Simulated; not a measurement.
# AuCrS2, a composed functional: a self-consistent calculation at fixed positions

Program: an electronic-structure code (development build), plane waves with its own PAW datasets. The cell is strained, with displaced atoms. It was generated, and needn't be a real material.

## Input

Lengths are in Å, energies in eV and positions fractional. Keys for the starting density, mixing and convergence are left out.

```yaml
crystal:
  lattice:
    - [1.659901, 3.044023, 0.040666]
    - [-1.729873, 3.084421, 0.053826]
    - [-1.733584, 1.153686, 7.016825]
  atoms:
    - { symbol: Au, position: [0.912262, 0.27513, 0.514412] }
    - { symbol: Cr, position: [0.336562, 0.321091, 0.005465], spin: 3.0 }
    - { symbol: S, position: [0.948325, 0.072028, 0.810334] }
    - { symbol: S, position: [0.716591, 0.553519, 0.174015] }
kpoints:
  mp_grid: { grid: [6, 6, 3], shift: [0, 0, 0] }
magnetization:
  spin_polarized: true
scf:
  occupations: { method: fermi_dirac }
hamiltonian:
  pseudopotentials: { kind: paw }
  xc: { preset: r2scan0, exx: 0.091 }
basis:
  ecutwfc: 500
```

## Result

- Free energy: -18358.3730 eV per cell, -4589.5933 eV per atom (its zero depends on the PAW datasets)
- Energy extrapolated to zero smearing: -18358.3730 eV per cell
- Valence electrons: 45
- k-points at the start of the run: 56
- Spin: collinear
- Total spin moment of the cell: about 3.0 μB

Electrons near each atom are the smooth valence density's integral over a sphere (radii in Å: Au 1.40, Cr 1.40, S 1.32). The spheres may overlap, only waves up to 11 Å⁻¹ are summed, and the values aren't ionic charges. The spin moments are the program's own, from other spheres that don't overlap.

| Atom | Electrons | Spin moment, μB |
|---|---|---|
| Au 1 | 18.09 | -0.01 |
| Cr 2 | 13.60 | 2.67 |
| S 3 | 5.88 | -0.04 |
| S 4 | 5.64 | -0.05 |

Long-wave Fourier components of the smooth valence density, as its integral over the cell times exp(-iG·r), in electrons:

| h k l | d, Å | Re | Im |
|---|---|---|---|
| 0 0 1 | 6.992 | -0.13 | 1.35 |
| 0 0 2 | 3.496 | 18.9 | -3.53 |
| 1 1 0 | 3.017 | 1.66 | -5.96 |
| 0 1 1 | 2.974 | 0.10 | 7.32 |
| 1 1 1 | 2.965 | -9.44 | 20.3 |
| 1 0 0 | 2.912 | 6.78 | 1.35 |
| 0 1 0 | 2.863 | -5.77 | -19.5 |
| 1 0 -1 | 2.821 | -13.9 | -15.6 |
| 0 1 2 | 2.625 | -6.71 | -14.0 |
| 1 1 -1 | 2.609 | -7.51 | 12.9 |
| 1 0 1 | 2.572 | -12.0 | -8.32 |
| 1 1 2 | 2.511 | -4.46 | 0.24 |
| 0 1 -1 | 2.413 | -3.86 | -0.65 |
| 1 0 -2 | 2.396 | 1.44 | -3.36 |

This state isn't known to be the ground state. A hybrid can settle in a wrong state on a partly filled d or f shell, so these values are doubtful.
